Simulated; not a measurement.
# ZrN3H9F, r2SCAN: a self-consistent calculation at fixed positions

Program: an electronic-structure code (development build), plane waves with its own PAW datasets. The system is an isolated atom, molecule or cluster in a periodic box.

## Input

Lengths are in Å, energies in eV and positions fractional. Keys for the starting density, mixing and convergence are left out.

```yaml
crystal:
  lattice:
    - [13.418201, 0.0, 0.0]
    - [0.0, 13.418201, 0.0]
    - [0.0, 0.0, 13.418201]
  atoms:
    - { symbol: Zr, position: [0.5, 0.5, 0.5] }
    - { symbol: "N", position: [0.682391133, 0.5, 0.5] }
    - { symbol: H, position: [0.709756947, 0.5, 0.570919445] }
    - { symbol: H, position: [0.709756947, 0.438581959, 0.464540278] }
    - { symbol: H, position: [0.709756947, 0.561418041, 0.464540278] }
    - { symbol: "N", position: [0.5, 0.682391133, 0.5] }
    - { symbol: H, position: [0.5, 0.709756947, 0.570919445] }
    - { symbol: H, position: [0.561418041, 0.709756947, 0.464540278] }
    - { symbol: H, position: [0.438581959, 0.709756947, 0.464540278] }
    - { symbol: "N", position: [0.317608867, 0.5, 0.5] }
    - { symbol: H, position: [0.290243053, 0.5, 0.570919445] }
    - { symbol: H, position: [0.290243053, 0.561418041, 0.464540278] }
    - { symbol: H, position: [0.290243053, 0.438581959, 0.464540278] }
    - { symbol: F, position: [0.5, 0.329634632, 0.5] }
kpoints:
  mp_grid: { grid: [1, 1, 1], shift: [0.0, 0.0, 0.0] }
magnetization:
  spin_polarized: true
scf:
  occupations: { method: gaussian, width: 0.0406 }
hamiltonian:
  pseudopotentials: { kind: paw }
  xc: r2scan
basis:
  ecutwfc: 500
```

## Result

- Free energy: -6304.6814 eV per cell, -450.3344 eV per atom (its zero depends on the PAW datasets)
- Energy extrapolated to zero smearing: -6304.6814 eV per cell
- Valence electrons: 43
- k-points at the start of the run: 1
- Spin: collinear
- Total spin moment of the cell: about 1.0 μB

Electrons near each atom are the smooth valence density's integral over a sphere (radii in Å: Zr 1.40, N 1.02, H 0.66, F 0.96). The spheres may overlap, only waves up to 11 Å⁻¹ are summed, and the values aren't ionic charges. The spin moments are the program's own, from other spheres that don't overlap.

| Atom | Electrons | Spin moment, μB |
|---|---|---|
| Zr 1 | 9.83 | 0.45 |
| N 2 | 5.49 | 0.00 |
| H 3 | 0.95 | 0.00 |
| H 4 | 0.95 | 0.00 |
| H 5 | 0.95 | 0.00 |
| N 6 | 5.49 | 0.00 |
| H 7 | 0.95 | 0.00 |
| H 8 | 0.95 | 0.00 |
| H 9 | 0.95 | 0.00 |
| N 10 | 5.49 | 0.00 |
| H 11 | 0.95 | 0.00 |
| H 12 | 0.95 | 0.00 |
| H 13 | 0.95 | 0.00 |
| F 14 | 6.66 | -0.01 |

Long-wave Fourier components of the smooth valence density, as its integral over the cell times exp(-iG·r), in electrons:

| h k l | d, Å | Re | Im |
|---|---|---|---|
| 0 0 1 | 13.418 | -41.2 | -0.05 |
| 0 1 0 | 13.418 | -32.9 | 0.82 |
| 1 0 0 | 13.418 | -32.0 | 0.00 |
| 0 1 1 | 9.488 | 31.5 | -0.59 |
| 0 1 -1 | 9.488 | 31.4 | -0.56 |
| 1 0 1 | 9.488 | 30.7 | 0.00 |
| 1 0 -1 | 9.488 | 30.7 | 0.00 |
| 1 1 0 | 9.488 | 22.5 | -0.60 |
| 1 -1 0 | 9.488 | 22.5 | 0.60 |
| 1 1 1 | 7.747 | -21.6 | 0.39 |
| 1 1 -1 | 7.747 | -21.6 | 0.38 |
| 1 -1 1 | 7.747 | -21.6 | -0.38 |
| 1 -1 -1 | 7.747 | -21.6 | -0.39 |
| 0 0 2 | 6.709 | 36.9 | 0.17 |

This state isn't known to be the ground state.
